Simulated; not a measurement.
# Cu4P4O12, PBE: a self-consistent calculation at fixed positions

Program: an electronic-structure code (development build), plane waves with its own PAW datasets. The cell is a known structure type with other elements put in, at an estimated volume. It was generated, and needn't be a real material.

## Input

Lengths are in Å, energies in eV and positions fractional. Keys for the starting density, mixing and convergence are left out.

```yaml
crystal:
  lattice:
    - [2.57951446, 4.46783677, 0.0]
    - [-2.57951446, 4.46783677, 0.0]
    - [0.0, -5.95712245, 11.28940091]
  atoms:
    - { symbol: Cu, position: [0.0, 0.0, 0.0] }
    - { symbol: Cu, position: [0.0, 0.0, 0.5] }
    - { symbol: Cu, position: [0.5, 0.5, 0.25] }
    - { symbol: Cu, position: [0.5, 0.5, 0.75] }
    - { symbol: P, position: [0.25, 0.25, 0.375] }
    - { symbol: P, position: [0.25, 0.25, 0.875] }
    - { symbol: P, position: [0.75, 0.75, 0.125] }
    - { symbol: P, position: [0.75, 0.75, 0.625] }
    - { symbol: O, position: [0.52427, 0.97573, 0.375] }
    - { symbol: O, position: [0.52427, 0.97573, 0.875] }
    - { symbol: O, position: [0.25, 0.52427, 0.375] }
    - { symbol: O, position: [0.25, 0.52427, 0.875] }
    - { symbol: O, position: [0.97573, 0.25, 0.375] }
    - { symbol: O, position: [0.97573, 0.25, 0.875] }
    - { symbol: O, position: [0.47573, 0.02427, 0.125] }
    - { symbol: O, position: [0.47573, 0.02427, 0.625] }
    - { symbol: O, position: [0.75, 0.47573, 0.125] }
    - { symbol: O, position: [0.75, 0.47573, 0.625] }
    - { symbol: O, position: [0.02427, 0.75, 0.125] }
    - { symbol: O, position: [0.02427, 0.75, 0.625] }
kpoints:
  mp_grid: { grid: [4, 4, 2], shift: [0.0, 0.0, 0.5] }
magnetization:
  spin_polarized: true
scf:
  occupations: { method: fermi_dirac }
hamiltonian:
  pseudopotentials: { kind: paw }
  xc: pbe
basis:
  ecutwfc: 420
```

## Result

- Free energy: -36324.2998 eV per cell, -1816.2150 eV per atom (its zero depends on the PAW datasets)
- Energy extrapolated to zero smearing: -36324.2610 eV per cell
- Valence electrons: 168
- k-points at the start of the run: 16 (the crystal's symmetry wasn't imposed)
- Spin: collinear, with every site's spin moment under 0.01 μB

Electrons near each atom are the smooth valence density's integral over a sphere (radii in Å: Cu 1.40, P 1.39, O 0.95). The spheres may overlap, only waves up to 11 Å⁻¹ are summed, and the values aren't ionic charges.

| Atom | Electrons |
|---|---|
| Cu 1 | 18.03 |
| Cu 2 | 18.03 |
| Cu 3 | 18.03 |
| Cu 4 | 18.03 |
| P 5 | 10.33 |
| P 6 | 10.33 |
| P 7 | 10.33 |
| P 8 | 10.33 |
| O 9 | 5.95 |
| O 10 | 5.95 |
| O 11 | 5.95 |
| O 12 | 5.95 |
| O 13 | 5.95 |
| O 14 | 5.95 |
| O 15 | 5.95 |
| O 16 | 5.95 |
| O 17 | 5.95 |
| O 18 | 5.95 |
| O 19 | 5.95 |
| O 20 | 5.95 |

Long-wave Fourier components of the smooth valence density, as its integral over the cell times exp(-iG·r), in electrons:

| h k l | d, Å | Re | Im |
|---|---|---|---|
| 0 1 -2 | 3.951 | 40.4 | 0.00 |
| 1 0 -2 | 3.951 | 40.4 | 0.00 |
| 1 1 0 | 3.951 | 40.4 | 0.00 |
| 0 1 2 | 3.073 | 78.4 | 0.00 |
| 1 0 2 | 3.073 | 78.4 | 0.00 |
| 1 1 -4 | 3.073 | 78.4 | 0.00 |
| 0 0 4 | 2.822 | -0.99 | 0.00 |
| 1 -1 0 | 2.579 | 38.1 | 0.00 |
| 1 2 -2 | 2.579 | 38.1 | 0.00 |
| 2 1 -2 | 2.579 | 38.1 | 0.00 |
| 1 -1 2 | 2.346 | -33.4 | 0.00 |
| 1 -1 -2 | 2.346 | 33.4 | 0.00 |
| 1 2 -4 | 2.346 | 33.4 | 0.00 |
| 2 1 -4 | 2.346 | -33.4 | 0.00 |

This state isn't known to be the ground state.
